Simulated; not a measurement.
# Ge2Ba2Ga2H2, PBE: a self-consistent calculation at fixed positions

Program: an electronic-structure code (development build), plane waves with its own PAW datasets. The cell is strained, with displaced atoms. It was generated, and needn't be a real material.

## Input

Lengths are in Å, energies in eV and positions fractional. Keys for the starting density, mixing and convergence are left out.

```yaml
crystal:
  lattice:
    - [2.158297, 3.692475, -5.497022]
    - [-2.269354, 3.769747, 0.009514]
    - [2.140499, 3.708506, 5.501184]
  atoms:
    - { symbol: Ge, position: [0.441042, 0.334064, 0.894107] }
    - { symbol: Ge, position: [0.946352, 0.33189, 0.387027] }
    - { symbol: Ba, position: [5.6e-05, 0.999524, 0.996147] }
    - { symbol: Ba, position: [0.505849, 0.99849, 0.498746] }
    - { symbol: Ga, position: [0.069394, 0.659065, 0.60769] }
    - { symbol: Ga, position: [0.557821, 0.670133, 0.099272] }
    - { symbol: H, position: [0.400827, 0.659065, 0.280065] }
    - { symbol: H, position: [0.902251, 0.655434, 0.7742] }
kpoints:
  mp_grid: { grid: [3, 5, 3], shift: [0.5, 0.5, 0.5] }
magnetization:
  spin_polarized: false
scf:
  occupations: { method: fermi_dirac }
  lower_state_search: "off"
hamiltonian:
  pseudopotentials: { kind: paw }
  xc: pbe
basis:
  ecutwfc: 420
```

## Result

- Free energy: -28090.7968 eV per cell, -3511.3496 eV per atom (its zero depends on the PAW datasets)
- Energy extrapolated to zero smearing: -28090.7951 eV per cell
- Valence electrons: 76
- k-points at the start of the run: 23
- Spin: not polarised

Electrons near each atom are the smooth valence density's integral over a sphere (radii in Å: Ge 1.40, Ba 1.40, Ga 1.40, H 0.66). The spheres may overlap, only waves up to 11 Å⁻¹ are summed, and the values aren't ionic charges.

| Atom | Electrons |
|---|---|
| Ge 1 | 12.99 |
| Ge 2 | 12.94 |
| Ba 3 | 7.35 |
| Ba 4 | 7.36 |
| Ga 5 | 12.09 |
| Ga 6 | 12.08 |
| H 7 | 0.66 |
| H 8 | 0.67 |

Long-wave Fourier components of the smooth valence density, as its integral over the cell times exp(-iG·r), in electrons:

| h k l | d, Å | Re | Im |
|---|---|---|---|
| 1 0 0 | 6.200 | -0.16 | -0.92 |
| 0 0 1 | 6.193 | 0.69 | 0.17 |
| 1 0 -1 | 5.499 | -30.4 | 0.66 |
| 0 1 1 | 4.089 | -0.46 | -0.13 |
| 1 1 0 | 4.077 | -0.19 | 0.19 |
| 0 1 0 | 3.856 | -12.5 | -0.14 |
| 1 0 1 | 3.750 | -12.2 | 0.13 |
| 1 1 1 | 3.734 | -12.1 | -0.04 |
| 2 0 -1 | 3.295 | 0.12 | 2.18 |
| 1 0 -2 | 3.292 | -1.36 | -0.39 |
| 1 -1 -1 | 3.163 | 14.9 | -2.40 |
| 1 1 -1 | 3.151 | 36.0 | 1.19 |
| 2 0 0 | 3.100 | 35.6 | 0.76 |
| 0 0 2 | 3.096 | 14.5 | 2.37 |

This state isn't known to be the ground state.
